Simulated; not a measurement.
# Cl6K2I, a composed functional: a self-consistent calculation at fixed positions

Program: an electronic-structure code (development build), plane waves with its own PAW datasets. The cell is a known structure type with other elements put in, then strained and with its atoms displaced. It was generated, and needn't be a real material.

## Input

Lengths are in Å, energies in eV and positions fractional. Keys for the starting density, mixing and convergence are left out.

```yaml
crystal:
  lattice:
    - [-0.119841, 5.079611, 5.192687]
    - [5.047578, -0.032683, 5.105529]
    - [5.127392, 5.072267, -0.112497]
  atoms:
    - { symbol: Cl, position: [0.733933, 0.23414, 0.250784] }
    - { symbol: Cl, position: [0.258262, 0.758973, 0.245559] }
    - { symbol: Cl, position: [0.236064, 0.740116, 0.803978] }
    - { symbol: Cl, position: [0.797348, 0.238865, 0.718504] }
    - { symbol: Cl, position: [0.263892, 0.227337, 0.716543] }
    - { symbol: Cl, position: [0.76997, 0.76109, 0.283183] }
    - { symbol: K, position: [0.233466, 0.23136, 0.261187] }
    - { symbol: K, position: [0.789019, 0.722625, 0.761012] }
    - { symbol: I, position: [0.042817, 0.963362, 0.014307] }
kpoints:
  mp_grid: { grid: [3, 3, 3], shift: [0.0, 0.0, 0.0] }
magnetization:
  spin_polarized: false
scf:
  occupations: { method: tetrahedron }
  lower_state_search: "off"
hamiltonian:
  pseudopotentials: { kind: paw }
  xc: { exchange: { rpbe: 0.71, slater: 0.29 }, correlation: pbe }
basis:
  ecutwfc: 420
```

## Result

- Free energy: -16907.7697 eV per cell, -1878.6411 eV per atom (its zero depends on the PAW datasets)
- Valence electrons: 77
- k-points at the start of the run: 14
- Spin: not polarised

Electrons near each atom are the smooth valence density's integral over a sphere (radii in Å: Cl 1.28, K 1.40, I 1.40). The spheres may overlap, only waves up to 11 Å⁻¹ are summed, and the values aren't ionic charges.

| Atom | Electrons |
|---|---|
| Cl 1 | 6.16 |
| Cl 2 | 6.28 |
| Cl 3 | 6.31 |
| Cl 4 | 6.15 |
| Cl 5 | 6.19 |
| Cl 6 | 6.21 |
| K 7 | 7.78 |
| K 8 | 7.77 |
| I 9 | 15.17 |

Long-wave Fourier components of the smooth valence density, as its integral over the cell times exp(-iG·r), in electrons:

| h k l | d, Å | Re | Im |
|---|---|---|---|
| 1 0 0 | 6.025 | 18.0 | -3.95 |
| 0 0 1 | 6.013 | 12.7 | -1.71 |
| 0 1 0 | 5.893 | 15.7 | 2.90 |
| 1 1 1 | 5.843 | 17.8 | -2.06 |
| 1 1 0 | 5.202 | 10.7 | -0.71 |
| 0 1 1 | 5.144 | 10.3 | 3.60 |
| 1 0 1 | 5.092 | 9.78 | -4.14 |
| 1 0 -1 | 3.731 | 14.0 | -5.96 |
| 0 1 -1 | 3.648 | 13.1 | 8.88 |
| 1 -1 0 | 3.634 | 12.6 | -7.74 |
| 2 1 1 | 3.630 | 13.4 | -0.88 |
| 1 1 2 | 3.605 | 13.3 | -2.88 |
| 1 2 1 | 3.589 | 14.8 | 1.99 |
| 1 1 -1 | 3.164 | 12.5 | 1.38 |

This state isn't known to be the ground state.
